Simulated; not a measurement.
# Ge6Ga6La, a composed functional: a self-consistent calculation at fixed positions

Program: an electronic-structure code (development build), plane waves with its own PAW datasets. The system is an isolated atom, molecule or cluster in a periodic box.

## Input

Lengths are in Å, energies in eV and positions fractional. Keys for the starting density, mixing and convergence are left out.

```yaml
crystal:
  lattice:
    - [15.263193, 0.0, 0.0]
    - [0.0, 15.263193, 0.0]
    - [0.0, 0.0, 15.263193]
  atoms:
    - { symbol: Ge, position: [0.500013896, 0.339536142, 0.37666228] }
    - { symbol: Ga, position: [0.500013896, 0.339536142, 0.663878781] }
    - { symbol: Ge, position: [0.361055023, 0.580219895, 0.37666228] }
    - { symbol: Ga, position: [0.361027232, 0.419780105, 0.336121219] }
    - { symbol: Ge, position: [0.361027232, 0.419780105, 0.62333772] }
    - { symbol: Ga, position: [0.361055023, 0.580219895, 0.663878781] }
    - { symbol: Ge, position: [0.638972768, 0.580219895, 0.37666228] }
    - { symbol: Ga, position: [0.638944977, 0.419780105, 0.336121219] }
    - { symbol: Ge, position: [0.638944977, 0.419780105, 0.62333772] }
    - { symbol: Ga, position: [0.638972768, 0.580219895, 0.663878781] }
    - { symbol: Ga, position: [0.499986104, 0.660463858, 0.336121219] }
    - { symbol: Ge, position: [0.499986104, 0.660463858, 0.62333772] }
    - { symbol: La, position: [0.5, 0.5, 0.5] }
kpoints:
  mp_grid: { grid: [1, 1, 1], shift: [0.0, 0.0, 0.0] }
magnetization:
  spin_polarized: false
scf:
  occupations: { method: gaussian, width: 0.1811 }
  lower_state_search: "off"
hamiltonian:
  pseudopotentials: { kind: paw }
  xc: { exchange: { pbe: 0.84, rpw86: 0.16 }, correlation: pbe }
total_charge: 1
basis:
  ecutwfc: 420
```

## Result

- Free energy: -54771.2890 eV per cell, -4213.1761 eV per atom (its zero depends on the PAW datasets)
- Energy extrapolated to zero smearing: -54771.1148 eV per cell
- Valence electrons: 172
- k-points at the start of the run: 1
- Spin: not polarised

Electrons near each atom are the smooth valence density's integral over a sphere (radii in Å: Ge 1.40, Ga 1.40, La 1.40). The spheres may overlap, only waves up to 11 Å⁻¹ are summed, and the values aren't ionic charges.

| Atom | Electrons |
|---|---|
| Ge 1 | 12.71 |
| Ga 2 | 11.77 |
| Ge 3 | 12.71 |
| Ga 4 | 11.77 |
| Ge 5 | 12.71 |
| Ga 6 | 11.77 |
| Ge 7 | 12.71 |
| Ga 8 | 11.77 |
| Ge 9 | 12.71 |
| Ga 10 | 11.77 |
| Ga 11 | 11.77 |
| Ge 12 | 12.71 |
| La 13 | 8.27 |

Long-wave Fourier components of the smooth valence density, as its integral over the cell times exp(-iG·r), in electrons:

| h k l | d, Å | Re | Im |
|---|---|---|---|
| 0 0 1 | 15.263 | -108 | 0.00 |
| 0 1 0 | 15.263 | -131 | 0.00 |
| 1 0 0 | 15.263 | -131 | 0.00 |
| 0 1 1 | 10.793 | 83.1 | 0.00 |
| 0 1 -1 | 10.793 | 83.5 | 0.00 |
| 1 0 1 | 10.793 | 83.3 | 0.00 |
| 1 0 -1 | 10.793 | 83.3 | 0.00 |
| 1 1 0 | 10.793 | 96.0 | 0.00 |
| 1 -1 0 | 10.793 | 96.0 | 0.00 |
| 1 1 1 | 8.812 | -62.4 | 0.00 |
| 1 1 -1 | 8.812 | -61.4 | 0.00 |
| 1 -1 1 | 8.812 | -61.4 | 0.00 |
| 1 -1 -1 | 8.812 | -62.4 | 0.00 |
| 0 0 2 | 7.632 | -22.9 | 0.00 |

This state isn't known to be the ground state.
